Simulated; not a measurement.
# Ho2Ag2, PBE: a self-consistent calculation at fixed positions

Program: an electronic-structure code (development build), plane waves with its own PAW datasets. The cell matches entry 1509378 of the Crystallography Open Database, at 1.000 times its volume per atom.

## Input

Lengths are in Å, energies in eV and positions fractional. Keys for the starting density, mixing and convergence are left out.

```yaml
crystal:
  lattice:
    - [3.59156399, 3.59156399, 0.0]
    - [3.59156399, -3.59156399, 0.0]
    - [0.0, 0.0, 3.59156399]
  atoms:
    - { symbol: Ho, position: [0.0, 0.5, 0.5], spin: 4.0 }
    - { symbol: Ho, position: [0.5, 0.0, 0.5], spin: 4.0 }
    - { symbol: Ag, position: [0.0, 0.0, 0.0] }
    - { symbol: Ag, position: [0.5, 0.5, 0.0] }
kpoints:
  mp_grid: { grid: [4, 4, 5], shift: [0.5, 0.5, 0.0] }
magnetization:
  spin_polarized: true
scf:
  occupations: { method: gaussian, width: 0.0532 }
hamiltonian:
  pseudopotentials: { kind: paw }
  xc: pbe
basis:
  ecutwfc: 420
```

## Result

- Free energy: -37821.0024 eV per cell, -9455.2506 eV per atom (its zero depends on the PAW datasets)
- Energy extrapolated to zero smearing: -37820.9949 eV per cell
- Valence electrons: 80
- k-points at the start of the run: 40 (the crystal's symmetry wasn't imposed)
- Spin: collinear
- Total spin moment of the cell: about 7.5 μB

Electrons near each atom are the smooth valence density's integral over a sphere (radii in Å: Ho 1.40, Ag 1.40). The spheres may overlap, only waves up to 11 Å⁻¹ are summed, and the values aren't ionic charges. The spin moments are the program's own, from other spheres that don't overlap.

| Atom | Electrons | Spin moment, μB |
|---|---|---|
| Ho 1 | 18.87 | 3.60 |
| Ho 2 | 18.87 | 3.60 |
| Ag 3 | 18.16 | 0.03 |
| Ag 4 | 18.16 | 0.03 |

Long-wave Fourier components of the smooth valence density, as its integral over the cell times exp(-iG·r), in electrons:

| h k l | d, Å | Re | Im |
|---|---|---|---|
| 1 -1 0 | 3.592 | -1.74 | 0.00 |
| 0 0 1 | 3.592 | -1.76 | 0.00 |
| 1 1 0 | 3.592 | -1.74 | 0.00 |
| 0 2 0 | 2.540 | 45.7 | 0.00 |
| 1 1 1 | 2.540 | 45.7 | 0.00 |
| 1 1 -1 | 2.540 | 45.7 | 0.00 |
| 1 -1 1 | 2.540 | 45.7 | 0.00 |
| 1 -1 -1 | 2.540 | 45.7 | 0.00 |
| 2 0 0 | 2.540 | 45.7 | 0.00 |
| 0 2 1 | 2.074 | -2.37 | 0.00 |
| 0 2 -1 | 2.074 | -2.37 | 0.00 |
| 2 0 1 | 2.074 | -2.36 | 0.00 |
| 2 0 -1 | 2.074 | -2.38 | 0.00 |
| 2 -2 0 | 1.796 | 30.4 | 0.00 |

This state isn't known to be the ground state. An open f shell has many self-consistent states, and a run often ends in a higher one.
